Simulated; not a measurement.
# Cu4Bi4S8, PBEsol +U: a self-consistent calculation at fixed positions

Program: an electronic-structure code (development build), plane waves with its own PAW datasets. The cell is strained, with displaced atoms. It was generated, and needn't be a real material.

## Input

Lengths are in Å, energies in eV and positions fractional. Keys for the starting density, mixing and convergence are left out.

```yaml
crystal:
  lattice:
    - [6.371366, 0.03799, -0.111771]
    - [0.024223, 4.055581, 0.062939]
    - [-0.265086, 0.234112, 14.757913]
  atoms:
    - { symbol: Cu, position: [0.756035, 0.749177, 0.17672] }
    - { symbol: Cu, position: [0.732072, 0.224944, 0.678651] }
    - { symbol: Cu, position: [0.259187, 0.807634, 0.339416] }
    - { symbol: Cu, position: [0.242041, 0.281127, 0.832547] }
    - { symbol: Bi, position: [0.238189, 0.236337, 0.062442] }
    - { symbol: Bi, position: [0.285735, 0.772225, 0.549632] }
    - { symbol: Bi, position: [0.696485, 0.232447, 0.423521] }
    - { symbol: Bi, position: [0.811367, 0.743978, 0.938969] }
    - { symbol: S, position: [0.609084, 0.248054, 0.115037] }
    - { symbol: S, position: [0.885221, 0.675867, 0.608995] }
    - { symbol: S, position: [0.151214, 0.237015, 0.392859] }
    - { symbol: S, position: [0.3497, 0.732723, 0.902134] }
    - { symbol: S, position: [0.129804, 0.734378, 0.181153] }
    - { symbol: S, position: [0.396995, 0.215366, 0.675283] }
    - { symbol: S, position: [0.598964, 0.752696, 0.324769] }
    - { symbol: S, position: [0.856173, 0.242706, 0.806711] }
kpoints:
  mp_grid: { grid: [3, 5, 2], shift: [0.0, 0.0, 0.0] }
magnetization:
  spin_polarized: false
scf:
  occupations: { method: fermi_dirac }
  lower_state_search: "off"
hamiltonian:
  pseudopotentials: { kind: paw }
  xc: pbesol
  hubbard:
    projectors: all-electron-ortho-atomic
    sites: [{ species: Cu, l: d, u_eff: 6.95 }]
basis:
  ecutwfc: 420
```

## Result

- Free energy: -82401.4411 eV per cell, -5150.0901 eV per atom (its zero depends on the PAW datasets)
- Energy extrapolated to zero smearing: -82401.4223 eV per cell
- Valence electrons: 184
- k-points at the start of the run: 16
- Spin: not polarised

Electrons near each atom are the smooth valence density's integral over a sphere (radii in Å: Cu 1.40, Bi 1.40, S 1.32). The spheres may overlap, only waves up to 11 Å⁻¹ are summed, and the values aren't ionic charges.

| Atom | Electrons |
|---|---|
| Cu 1 | 18.52 |
| Cu 2 | 19.07 |
| Cu 3 | 18.98 |
| Cu 4 | 18.50 |
| Bi 5 | 12.70 |
| Bi 6 | 12.60 |
| Bi 7 | 12.67 |
| Bi 8 | 12.54 |
| S 9 | 5.30 |
| S 10 | 5.14 |
| S 11 | 5.36 |
| S 12 | 5.20 |
| S 13 | 5.22 |
| S 14 | 5.29 |
| S 15 | 5.43 |
| S 16 | 5.37 |

Eigenvalues of the Hubbard occupation matrices (for one spin):

- Cu 1 3d: 0.98 0.98 0.99 0.99 0.99
- Cu 2 3d: 0.97 0.98 0.98 0.99 0.99
- Cu 3 3d: 0.97 0.98 0.99 0.99 0.99
- Cu 4 3d: 0.98 0.98 0.99 0.99 0.99

Long-wave Fourier components of the smooth valence density, as the integral over the cell of the density times exp(-iG·r), in electrons:

| h k l | d, Å | Re | Im |
|---|---|---|---|
| 0 0 1 | 14.745 | -1.04 | -2.09 |
| 0 0 2 | 7.373 | -11.4 | 5.28 |
| 1 0 0 | 6.368 | -4.39 | -2.93 |
| 1 0 -1 | 5.924 | 10.4 | -2.06 |
| 1 0 1 | 5.771 | 7.66 | 3.60 |
| 0 0 3 | 4.915 | 1.33 | -5.42 |
| 1 0 -2 | 4.907 | -29.6 | -10.8 |
| 1 0 2 | 4.736 | 30.4 | -8.29 |
| 0 1 0 | 4.054 | 6.98 | -0.87 |
| 1 0 -3 | 3.960 | -5.88 | -1.60 |
| 0 1 1 | 3.941 | 37.4 | -7.73 |
| 0 1 -1 | 3.877 | -51.8 | 4.46 |
| 1 0 3 | 3.825 | -6.97 | 8.60 |
| 0 0 4 | 3.686 | -39.6 | 5.86 |

This state isn't known to be the ground state.
